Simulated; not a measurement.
# CuSe, a composed functional: a self-consistent calculation at fixed positions

Program: an electronic-structure code (development build), plane waves with its own PAW datasets. The cell is a known structure type with other elements put in, at an estimated volume. It was generated, and needn't be a real material.

## Input

Lengths are in Å, energies in eV and positions fractional. Keys for the starting density, mixing and convergence are left out.

```yaml
crystal:
  lattice:
    - [0.0, 2.671665, 2.671665]
    - [2.671665, 0.0, 2.671665]
    - [2.671665, 2.671665, 0.0]
  atoms:
    - { symbol: Cu, position: [0.0, 0.0, 0.0], spin: 0.7 }
    - { symbol: Se, position: [0.5, 0.5, 0.5] }
  symmetry: { detect: false, time_reversal: true }
kpoints:
  mp_grid: { grid: [4, 4, 4], shift: [0, 0, 0] }
magnetization:
  spin_polarized: true
scf:
  occupations: { method: methfessel_paxton, width: 0.0324 }
hamiltonian:
  pseudopotentials: { kind: paw }
  xc:
    exchange: pbe
    correlation: pbe
    exx: { coeff: 0.128, omega: 0.312 }
basis:
  ecutwfc: 420
```

## Result

The hybrid ran on the mesh above. Its free energy and density were then corrected to a 6×6×6 mesh, by adding the change that a PBE run showed between the two meshes.

- Free energy: -12094.4035 eV per cell, -6047.2018 eV per atom (its zero depends on the PAW datasets)
- Valence electrons: 35
- k-points at the start of the run: 36
- Spin: collinear
- Total spin moment of the cell: about 0.1 μB

Electrons near each atom are the smooth valence density's integral over a sphere (radii in Å: Cu 1.40, Se 1.40). The spheres may overlap, only waves up to 11 Å⁻¹ are summed, and the values aren't ionic charges. The spin moments are the program's own, from other spheres that don't overlap.

| Atom | Electrons | Spin moment, μB |
|---|---|---|
| Cu 1 | 18.31 | 0.03 |
| Se 2 | 14.93 | 0.08 |

Long-wave Fourier components of the smooth valence density, as the integral over the cell of the density times exp(-iG·r), in electrons:

| h k l | d, Å | Re | Im |
|---|---|---|---|
| 0 0 1 | 3.085 | 3.70 | 0.00 |
| 0 1 0 | 3.085 | 3.69 | 0.00 |
| 1 0 0 | 3.085 | 3.69 | 0.00 |
| 1 1 1 | 3.085 | 3.68 | 0.00 |
| 0 1 1 | 2.672 | 23.7 | 0.00 |
| 1 0 1 | 2.672 | 23.7 | 0.00 |
| 1 1 0 | 2.672 | 23.7 | 0.00 |
| 0 1 -1 | 1.889 | 18.2 | 0.00 |
| 1 0 -1 | 1.889 | 18.2 | 0.00 |
| 1 1 2 | 1.889 | 18.2 | 0.00 |
| 1 -1 0 | 1.889 | 18.2 | 0.00 |
| 1 2 1 | 1.889 | 18.3 | 0.00 |
| 2 1 1 | 1.889 | 18.3 | 0.00 |
| 0 1 2 | 1.611 | 3.28 | 0.00 |

This state isn't known to be the ground state. The atoms' spin moments are those before the correction to the finer mesh.
